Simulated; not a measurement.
# Np2Os4, PBEsol: a self-consistent calculation at fixed positions

Program: an electronic-structure code (development build), plane waves with its own PAW datasets. The cell matches entry 1522345 of the Crystallography Open Database, at 1.040 times its volume per atom.

## Input

Lengths are in Å, energies in eV and positions fractional. Keys for the starting density, mixing and convergence are left out.

```yaml
crystal:
  lattice:
    - [0.0, 3.814073, 3.814073]
    - [3.814073, 0.0, 3.814073]
    - [3.814073, 3.814073, 0.0]
  atoms:
    - { symbol: Np, position: [0.0, 0.0, 0.0] }
    - { symbol: Np, position: [0.25, 0.25, 0.25] }
    - { symbol: Os, position: [0.625, 0.625, 0.625] }
    - { symbol: Os, position: [0.125, 0.625, 0.625] }
    - { symbol: Os, position: [0.625, 0.625, 0.125] }
    - { symbol: Os, position: [0.625, 0.125, 0.625] }
kpoints:
  mp_grid: { grid: [4, 4, 4], shift: [0.0, 0.0, 0.0] }
magnetization:
  spin_polarized: false
scf:
  occupations: { method: fermi_dirac }
  lower_state_search: "off"
hamiltonian:
  pseudopotentials: { kind: paw }
  xc: pbesol
basis:
  ecutwfc: 420
```

## Result

- Free energy: -73755.2881 eV per cell, -12292.5480 eV per atom (its zero depends on the PAW datasets)
- Energy extrapolated to zero smearing: -73754.9783 eV per cell
- Valence electrons: 94
- k-points at the start of the run: 8
- Spin: not polarised

Electrons near each atom are the smooth valence density's integral over a sphere (radii in Å: Np 1.40, Os 1.40). The spheres may overlap, only waves up to 11 Å⁻¹ are summed, and the values aren't ionic charges.

| Atom | Electrons |
|---|---|
| Np 1 | 12.11 |
| Np 2 | 12.11 |
| Os 3 | 14.95 |
| Os 4 | 14.95 |
| Os 5 | 14.95 |
| Os 6 | 14.95 |

Long-wave Fourier components of the smooth valence density, as the integral over the cell of the density times exp(-iG·r), in electrons:

| h k l | d, Å | Re | Im |
|---|---|---|---|
| 0 0 1 | 4.404 | -7.28 | 7.28 |
| 0 1 0 | 4.404 | -7.28 | 7.28 |
| 1 0 0 | 4.404 | -7.28 | 7.28 |
| 1 1 1 | 4.404 | -7.28 | -7.28 |
| 1 2 1 | 2.697 | 10.7 | 0.00 |
| 2 1 1 | 2.697 | 10.7 | 0.00 |
| 0 1 -1 | 2.697 | 10.7 | 0.00 |
| 1 0 -1 | 2.697 | 10.7 | 0.00 |
| 1 1 2 | 2.697 | 10.7 | 0.00 |
| 1 -1 0 | 2.697 | 10.7 | 0.00 |
| 0 1 2 | 2.300 | 13.1 | 13.1 |
| 0 2 1 | 2.300 | 13.1 | 13.1 |
| 1 0 2 | 2.300 | 13.1 | 13.1 |
| 1 1 -1 | 2.300 | 13.1 | -13.1 |

This state isn't known to be the ground state.
